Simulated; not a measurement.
# O8S2Cd2, PBE: a self-consistent calculation at fixed positions

Program: an electronic-structure code (development build), plane waves with its own PAW datasets. The cell is strained, with displaced atoms. It was generated, and needn't be a real material.

## Input

Lengths are in Å, energies in eV and positions fractional. Keys for the starting density, mixing and convergence are left out.

```yaml
crystal:
  lattice:
    - [4.788876, 0.054586, 0.017731]
    - [0.054829, 4.746945, -0.189321]
    - [0.024749, -0.263087, 6.956465]
  atoms:
    - { symbol: O, position: [0.33407, 0.673481, 0.010761] }
    - { symbol: O, position: [0.624988, 0.194121, 0.497676] }
    - { symbol: S, position: [0.670777, 0.720329, 0.006612] }
    - { symbol: S, position: [0.337594, 0.22082, 0.48871] }
    - { symbol: O, position: [0.661389, 0.012949, 0.995726] }
    - { symbol: O, position: [0.272177, 0.558054, 0.49434] }
    - { symbol: Cd, position: [0.141212, 0.253337, 0.985561] }
    - { symbol: Cd, position: [0.841305, 0.754763, 0.525132] }
    - { symbol: O, position: [0.836354, 0.621028, 0.171291] }
    - { symbol: O, position: [0.792962, 0.585322, 0.834725] }
    - { symbol: O, position: [0.175287, 0.097203, 0.699196] }
    - { symbol: O, position: [0.188518, 0.112689, 0.342752] }
kpoints:
  mp_grid: { grid: [4, 4, 3], shift: [0.5, 0.5, 0.0] }
magnetization:
  spin_polarized: false
scf:
  occupations: { method: fermi_dirac }
  lower_state_search: "off"
hamiltonian:
  pseudopotentials: { kind: paw }
  xc: pbe
basis:
  ecutwfc: 420
```

## Result

- Free energy: -22845.2158 eV per cell, -1903.7680 eV per atom (its zero depends on the PAW datasets)
- Energy extrapolated to zero smearing: -22845.2158 eV per cell
- Valence electrons: 100
- k-points at the start of the run: 24
- Spin: not polarised

Electrons near each atom are the smooth valence density's integral over a sphere (radii in Å: O 0.95, S 1.32, Cd 1.40). The spheres may overlap, only waves up to 11 Å⁻¹ are summed, and the values aren't ionic charges.

| Atom | Electrons |
|---|---|
| O 1 | 5.74 |
| O 2 | 6.05 |
| S 3 | 10.15 |
| S 4 | 9.93 |
| O 5 | 6.05 |
| O 6 | 5.75 |
| Cd 7 | 18.56 |
| Cd 8 | 18.42 |
| O 9 | 5.88 |
| O 10 | 6.01 |
| O 11 | 5.64 |
| O 12 | 6.15 |

Long-wave Fourier components of the smooth valence density, as the integral over the cell of the density times exp(-iG·r), in electrons:

| h k l | d, Å | Re | Im |
|---|---|---|---|
| 0 0 1 | 6.940 | 0.92 | 4.06 |
| 1 0 0 | 4.788 | 14.2 | -0.59 |
| 0 1 0 | 4.735 | -0.28 | 1.15 |
| 0 1 -1 | 4.061 | -3.80 | -12.2 |
| 1 0 1 | 3.957 | -0.82 | -7.08 |
| 1 0 -1 | 3.925 | 2.28 | -11.1 |
| 0 1 1 | 3.777 | -3.46 | -10.7 |
| 0 0 2 | 3.470 | 42.1 | 0.11 |
| 1 1 0 | 3.407 | -31.2 | -2.71 |
| 1 -1 0 | 3.328 | 27.4 | -2.16 |
| 1 1 -1 | 3.120 | -5.72 | -19.8 |
| 1 -1 1 | 3.075 | -2.47 | 23.8 |
| 1 1 1 | 3.000 | -1.70 | -21.9 |
| 1 -1 -1 | 2.932 | -3.73 | 16.6 |

This state isn't known to be the ground state.
